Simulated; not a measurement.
# Sb6Pr3Ni6, a composed functional: a self-consistent calculation at fixed positions

Program: an electronic-structure code (development build), plane waves with its own PAW datasets. The cell is a slab in vacuum. It was generated, and needn't be a real material.

## Input

Lengths are in Å, energies in eV and positions fractional. Keys for the starting density, mixing and convergence are left out.

```yaml
crystal:
  lattice:
    - [6.101048, 0.0, 0.0]
    - [1.788115, 4.05291, 0.0]
    - [0.0, 0.0, 28.14320277]
  atoms:
    - { symbol: Sb, position: [0.332849, 0.308364, 0.31205658] }
    - { symbol: Sb, position: [0.623029, 0.235421, 0.44681151] }
    - { symbol: Sb, position: [0.98283, 0.013048, 0.59752138] }
    - { symbol: Sb, position: [0.920808, 0.575752, 0.34516179] }
    - { symbol: Sb, position: [0.244887, 0.393408, 0.49570548] }
    - { symbol: Sb, position: [0.53509, 0.307324, 0.63393752] }
    - { symbol: Pr, position: [0.256691, 0.91614, 0.39997918] }
    - { symbol: Pr, position: [0.61576, 0.752728, 0.54496808] }
    - { symbol: Pr, position: [0.870526, 0.590556, 0.69797325] }
    - { symbol: Ni, position: [0.531378, 0.756021, 0.30202675] }
    - { symbol: Ni, position: [0.84852, 0.552687, 0.43642063] }
    - { symbol: Ni, position: [0.182981, 0.385117, 0.58457791] }
    - { symbol: Ni, position: [0.703796, 0.14858, 0.36512361] }
    - { symbol: Ni, position: [0.957309, 0.025983, 0.50732963] }
    - { symbol: Ni, position: [0.326507, 0.862701, 0.65681887] }
kpoints:
  mp_grid: { grid: [3, 5, 1], shift: [0.5, 0.5, 0.0] }
magnetization:
  spin_polarized: false
scf:
  occupations: { method: fermi_dirac }
  lower_state_search: "off"
hamiltonian:
  pseudopotentials: { kind: paw }
  xc: { exchange: { b88: 0.76, rpw86: 0.24 }, correlation: pbe }
efield:
  axis: 3
  dipole_correction: true
basis:
  ecutwfc: 420
```

## Result

- Free energy: -95093.4119 eV per cell, -6339.5608 eV per atom (its zero depends on the PAW datasets)
- Energy extrapolated to zero smearing: -95092.5827 eV per cell
- Valence electrons: 237
- k-points at the start of the run: 8
- Spin: not polarised

Electrons near each atom are the smooth valence density's integral over a sphere (radii in Å: Sb 1.40, Pr 1.40, Ni 1.38). The spheres may overlap, only waves up to 11 Å⁻¹ are summed, and the values aren't ionic charges.

| Atom | Electrons |
|---|---|
| Sb 1 | 13.45 |
| Sb 2 | 13.53 |
| Sb 3 | 13.38 |
| Sb 4 | 13.45 |
| Sb 5 | 13.35 |
| Sb 6 | 13.34 |
| Pr 7 | 10.42 |
| Pr 8 | 10.42 |
| Pr 9 | 10.34 |
| Ni 10 | 17.65 |
| Ni 11 | 17.68 |
| Ni 12 | 17.81 |
| Ni 13 | 17.83 |
| Ni 14 | 17.63 |
| Ni 15 | 17.56 |

Long-wave Fourier components of the smooth valence density, as the integral over the cell of the density times exp(-iG·r), in electrons:

| h k l | d, Å | Re | Im |
|---|---|---|---|
| 0 0 1 | 28.143 | -169 | -16.1 |
| 0 0 2 | 14.072 | 33.5 | 10.6 |
| 0 0 3 | 9.381 | 48.8 | 8.96 |
| 0 0 4 | 7.036 | -34.7 | -15.4 |
| 0 0 5 | 5.629 | -14.9 | -2.16 |
| 1 0 0 | 5.582 | -1.02 | 6.19 |
| 1 0 1 | 5.475 | 9.64 | 9.15 |
| 1 0 -1 | 5.475 | -30.7 | -20.6 |
| 1 0 2 | 5.189 | -5.09 | -2.90 |
| 1 0 -2 | 5.189 | 64.9 | 12.4 |
| 1 0 3 | 4.797 | 4.08 | -11.7 |
| 1 0 -3 | 4.797 | -65.4 | 4.78 |
| 0 0 6 | 4.691 | 29.0 | 23.5 |
| 1 0 4 | 4.373 | -6.99 | 4.73 |

This state isn't known to be the ground state. Spin polarisation was switched off, and a magnetic state may lie much lower.
